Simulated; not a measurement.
# CoCa2N2, r2SCAN0: a self-consistent calculation at fixed positions

Program: an electronic-structure code (development build), plane waves with its own PAW datasets. The cell is a known structure type with other elements put in, at an estimated volume. It was generated, and needn't be a real material.

## Input

Lengths are in Å, energies in eV and positions fractional. Keys for the starting density, mixing and convergence are left out.

```yaml
crystal:
  lattice:
    - [0.0, 3.56702939, 0.0]
    - [3.56702939, 0.0, 0.0]
    - [1.78351469, 1.78351469, -6.08867238]
  atoms:
    - { symbol: Co, position: [0.0, 0.0, 0.0], spin: 3.0 }
    - { symbol: Ca, position: [0.34681, 0.34681, 0.30638] }
    - { symbol: Ca, position: [0.65319, 0.65319, 0.69362] }
    - { symbol: "N", position: [0.14331, 0.14331, 0.71338] }
    - { symbol: "N", position: [0.85669, 0.85669, 0.28662] }
kpoints:
  mp_grid: { grid: [5, 5, 3], shift: [0, 0, 0] }
magnetization:
  spin_polarized: true
scf:
  occupations: { method: fermi_dirac }
hamiltonian:
  pseudopotentials: { kind: paw }
  xc: r2scan0
basis:
  ecutwfc: 500
```

## Result

- Free energy: -9545.3239 eV per cell, -1909.0648 eV per atom (its zero depends on the PAW datasets)
- Energy extrapolated to zero smearing: -9545.3239 eV per cell
- Valence electrons: 47
- k-points at the start of the run: 24
- Spin: collinear
- Total spin moment of the cell: about 3.0 μB

Electrons near each atom are the smooth valence density's integral over a sphere (radii in Å: Co 1.39, Ca 1.40, N 1.02). The spheres may overlap, only waves up to 11 Å⁻¹ are summed, and the values aren't ionic charges. The spin moments are the program's own, from other spheres that don't overlap.

| Atom | Electrons | Spin moment, μB |
|---|---|---|
| Co 1 | 17.38 | 2.27 |
| Ca 2 | 8.58 | 0.01 |
| Ca 3 | 8.58 | 0.01 |
| N 4 | 4.96 | 0.20 |
| N 5 | 4.96 | 0.20 |

Long-wave Fourier components of the smooth valence density, as its integral over the cell times exp(-iG·r), in electrons:

| h k l | d, Å | Re | Im |
|---|---|---|---|
| 0 0 1 | 6.089 | 7.55 | 0.00 |
| 0 1 0 | 3.423 | 11.0 | 0.00 |
| 0 1 1 | 3.423 | 11.0 | 0.00 |
| 1 0 0 | 3.423 | 11.0 | 0.00 |
| 1 0 1 | 3.423 | 11.0 | 0.00 |
| 0 0 2 | 3.044 | -2.75 | 0.00 |
| 0 1 2 | 2.679 | 15.9 | 0.00 |
| 0 1 -1 | 2.679 | 15.9 | 0.00 |
| 1 0 2 | 2.679 | 15.9 | 0.00 |
| 1 0 -1 | 2.679 | 15.9 | 0.00 |
| 1 1 1 | 2.522 | 26.7 | 0.00 |
| 1 -1 0 | 2.522 | 26.7 | 0.00 |
| 1 1 0 | 2.330 | 6.34 | 0.00 |
| 1 1 2 | 2.330 | 6.34 | 0.00 |

This state isn't known to be the ground state. A hybrid can settle in a wrong state on a partly filled d or f shell, so these values are doubtful.
